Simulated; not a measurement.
# Ir4Eu2, PBE0: a self-consistent calculation at fixed positions

Program: an electronic-structure code (development build), plane waves with its own PAW datasets. The cell is a known structure type with other elements put in, at an estimated volume. It was generated, and needn't be a real material.

## Input

Lengths are in Å, energies in eV and positions fractional. Keys for the starting density, mixing and convergence are left out.

```yaml
crystal:
  lattice:
    - [0.0, 3.948907, 3.948907]
    - [3.948907, 0.0, 3.948907]
    - [3.948907, 3.948907, 0.0]
  atoms:
    - { symbol: Ir, position: [0.625, 0.625, 0.625], spin: -1.0 }
    - { symbol: Ir, position: [0.125, 0.625, 0.625], spin: 1.0 }
    - { symbol: Ir, position: [0.625, 0.625, 0.125], spin: -1.0 }
    - { symbol: Ir, position: [0.625, 0.125, 0.625], spin: 1.0 }
    - { symbol: Eu, position: [0.0, 0.0, 0.0], spin: 7.0 }
    - { symbol: Eu, position: [0.25, 0.25, 0.25], spin: 7.0 }
kpoints:
  mp_grid: { grid: [4, 4, 4], shift: [0, 0, 0] }
magnetization:
  spin_polarized: true
scf:
  occupations: { method: fermi_dirac }
hamiltonian:
  pseudopotentials: { kind: paw }
  xc: pbe0
basis:
  ecutwfc: 420
```

## Result

- Free energy: -65272.6463 eV per cell, -10878.7744 eV per atom (its zero depends on the PAW datasets)
- Energy extrapolated to zero smearing: -65272.6249 eV per cell
- Valence electrons: 102
- k-points at the start of the run: 18
- Spin: collinear
- Total spin moment of the cell: about 11.9 μB

Electrons near each atom are the smooth valence density's integral over a sphere (radii in Å: Ir 1.40, Eu 1.40). The spheres may overlap, only waves up to 11 Å⁻¹ are summed, and the values aren't ionic charges. The spin moments are the program's own, from other spheres that don't overlap.

| Atom | Electrons | Spin moment, μB |
|---|---|---|
| Ir 1 | 15.86 | -0.58 |
| Ir 2 | 15.86 | -0.56 |
| Ir 3 | 15.86 | -0.58 |
| Ir 4 | 15.86 | -0.56 |
| Eu 5 | 14.88 | 6.90 |
| Eu 6 | 14.88 | 6.90 |

Long-wave Fourier components of the smooth valence density, as its integral over the cell times exp(-iG·r), in electrons:

| h k l | d, Å | Re | Im |
|---|---|---|---|
| 0 0 1 | 4.560 | -5.97 | 5.97 |
| 0 1 0 | 4.560 | -5.97 | 5.97 |
| 1 0 0 | 4.560 | -5.97 | 5.97 |
| 1 1 1 | 4.560 | -5.97 | -5.97 |
| 0 1 -1 | 2.792 | 18.1 | 0.00 |
| 1 0 -1 | 2.792 | 18.1 | 0.00 |
| 1 1 2 | 2.792 | 18.1 | 0.00 |
| 1 -1 0 | 2.792 | 18.1 | 0.00 |
| 1 2 1 | 2.792 | 18.1 | 0.00 |
| 2 1 1 | 2.792 | 18.1 | 0.00 |
| 0 1 2 | 2.381 | 18.4 | 18.4 |
| 0 2 1 | 2.381 | 18.4 | 18.4 |
| 1 0 2 | 2.381 | 18.4 | 18.4 |
| 1 1 -1 | 2.381 | 18.4 | -18.4 |

This state isn't known to be the ground state.
